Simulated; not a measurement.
# La2Sb2B2, a composed functional: a self-consistent calculation at fixed positions

Program: an electronic-structure code (development build), plane waves with its own PAW datasets. The cell is a known structure type with other elements put in, then strained and with its atoms displaced. It was generated, and needn't be a real material.

## Input

Lengths are in Å, energies in eV and positions fractional. Keys for the starting density, mixing and convergence are left out.

```yaml
crystal:
  lattice:
    - [3.852536, 0.024372, -0.038322]
    - [0.024372, 3.990123, 0.041671]
    - [-0.078111, 0.084938, 7.93022]
  atoms:
    - { symbol: La, position: [0.014178, 0.490831, 0.287042] }
    - { symbol: La, position: [0.474428, 0.013719, 0.705854] }
    - { symbol: Sb, position: [0.968468, 0.990811, 0.002818] }
    - { symbol: Sb, position: [0.550175, 0.501932, 0.988413] }
    - { symbol: B, position: [0.005436, 0.499181, 0.656104] }
    - { symbol: B, position: [0.493465, 0.956716, 0.357631] }
kpoints:
  mp_grid: { grid: [5, 5, 3], shift: [0.5, 0.0, 0.0] }
magnetization:
  spin_polarized: false
scf:
  occupations: { method: fermi_dirac, width: 0.11 }
  lower_state_search: "off"
hamiltonian:
  pseudopotentials: { kind: paw }
  xc: { exchange: pbe, correlation: lyp }
basis:
  ecutwfc: 420
```

## Result

- Free energy: -25756.1154 eV per cell, -4292.6859 eV per atom (its zero depends on the PAW datasets)
- Energy extrapolated to zero smearing: -25756.0096 eV per cell
- Valence electrons: 58
- k-points at the start of the run: 38
- Spin: not polarised

Electrons near each atom are the smooth valence density's integral over a sphere (radii in Å: La 1.40, Sb 1.40, B 1.15). The spheres may overlap, only waves up to 11 Å⁻¹ are summed, and the values aren't ionic charges.

| Atom | Electrons |
|---|---|
| La 1 | 8.44 |
| La 2 | 8.47 |
| Sb 3 | 13.63 |
| Sb 4 | 13.63 |
| B 5 | 2.39 |
| B 6 | 2.39 |

Long-wave Fourier components of the smooth valence density, as its integral over the cell times exp(-iG·r), in electrons:

| h k l | d, Å | Re | Im |
|---|---|---|---|
| 0 0 1 | 7.928 | 19.4 | 0.79 |
| 0 1 0 | 3.989 | -0.08 | 0.43 |
| 0 0 2 | 3.964 | 9.79 | 0.81 |
| 1 0 0 | 3.852 | 0.35 | 3.80 |
| 0 1 1 | 3.594 | 0.24 | 7.18 |
| 0 1 -1 | 3.533 | -0.82 | -5.81 |
| 1 0 -1 | 3.492 | 0.49 | 13.4 |
| 1 0 1 | 3.438 | 0.80 | -2.40 |
| 0 1 2 | 2.842 | 0.04 | -1.70 |
| 1 0 -2 | 2.790 | 0.40 | 5.39 |
| 1 1 0 | 2.789 | 6.86 | -1.07 |
| 0 1 -2 | 2.782 | 0.82 | 3.54 |
| 1 -1 0 | 2.753 | 7.26 | -1.33 |
| 1 0 2 | 2.735 | -0.47 | 4.48 |

This state isn't known to be the ground state.
